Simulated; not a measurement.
# V2Rb2Br6, PBE +U: a self-consistent calculation at fixed positions

Program: an electronic-structure code (development build), plane waves with its own PAW datasets. The cell matches entry 1530069 of the Crystallography Open Database, at 0.977 times its volume per atom.

## Input

Lengths are in Å, energies in eV and positions fractional. Keys for the starting density, mixing and convergence are left out.

```yaml
crystal:
  lattice:
    - [7.350321, 0.0, 0.0]
    - [-3.675161, 6.365569, 0.0]
    - [0.0, 0.0, 6.231104]
  atoms:
    - { symbol: V, position: [0.0, 0.0, 0.0], spin: 2.0 }
    - { symbol: V, position: [0.0, 0.0, 0.5], spin: -2.0 }
    - { symbol: Rb, position: [0.3333, 0.6667, 0.75] }
    - { symbol: Rb, position: [0.6666, 0.3333, 0.25] }
    - { symbol: Br, position: [0.1666, 0.3332, 0.25] }
    - { symbol: Br, position: [0.8334, 0.1666, 0.75] }
    - { symbol: Br, position: [0.6668, 0.8334, 0.25] }
    - { symbol: Br, position: [0.8334, 0.6668, 0.75] }
    - { symbol: Br, position: [0.1666, 0.8334, 0.25] }
    - { symbol: Br, position: [0.3332, 0.1666, 0.75] }
kpoints:
  mp_grid: { grid: [3, 3, 3], shift: [0.0, 0.0, 0.0] }
magnetization:
  spin_polarized: true
scf:
  occupations: { method: fermi_dirac, width: 0.0189 }
hamiltonian:
  pseudopotentials: { kind: paw }
  xc: pbe
  hubbard:
    sites: [{ species: V, l: d, u_eff: 6.93 }]
    projectors: all-electron-ortho-atomic
basis:
  ecutwfc: 420
```

## Result

- Free energy: -29066.3815 eV per cell, -2906.6381 eV per atom (its zero depends on the PAW datasets)
- Energy extrapolated to zero smearing: -29066.3815 eV per cell
- Valence electrons: 86
- k-points at the start of the run: 10
- Spin: collinear
- Total spin moment of the cell: about 0.0 μB

Electrons near each atom are the smooth valence density's integral over a sphere (radii in Å: V 1.40, Rb 1.40, Br 1.40). The spheres may overlap, only waves up to 11 Å⁻¹ are summed, and the values aren't ionic charges. The spin moments are the program's own, from other spheres that don't overlap.

| Atom | Electrons | Spin moment, μB |
|---|---|---|
| V 1 | 11.86 | 2.60 |
| V 2 | 11.86 | -2.60 |
| Rb 3 | 7.43 | 0.00 |
| Rb 4 | 7.43 | 0.00 |
| Br 5 | 6.18 | 0.00 |
| Br 6 | 6.18 | 0.00 |
| Br 7 | 6.18 | 0.00 |
| Br 8 | 6.18 | 0.00 |
| Br 9 | 6.18 | 0.00 |
| Br 10 | 6.18 | 0.00 |

Long-wave Fourier components of the smooth valence density, as its integral over the cell times exp(-iG·r), in electrons:

| h k l | d, Å | Re | Im |
|---|---|---|---|
| 0 1 0 | 6.366 | 21.5 | 0.00 |
| 1 0 0 | 6.366 | 21.5 | 0.00 |
| 1 -1 0 | 6.366 | 21.5 | 0.00 |
| 0 1 1 | 4.453 | -2.20 | 0.00 |
| 0 1 -1 | 4.453 | 2.20 | 0.00 |
| 1 0 1 | 4.453 | 2.20 | 0.00 |
| 1 0 -1 | 4.453 | -2.20 | 0.00 |
| 1 -1 1 | 4.453 | -2.20 | 0.00 |
| 1 -1 -1 | 4.453 | 2.20 | 0.00 |
| 1 1 0 | 3.675 | 21.1 | 0.00 |
| 1 -2 0 | 3.675 | 21.1 | 0.00 |
| 2 -1 0 | 3.675 | 21.1 | 0.01 |
| 0 2 0 | 3.183 | 3.22 | 0.00 |
| 2 0 0 | 3.183 | 3.22 | 0.00 |

This state isn't known to be the ground state.
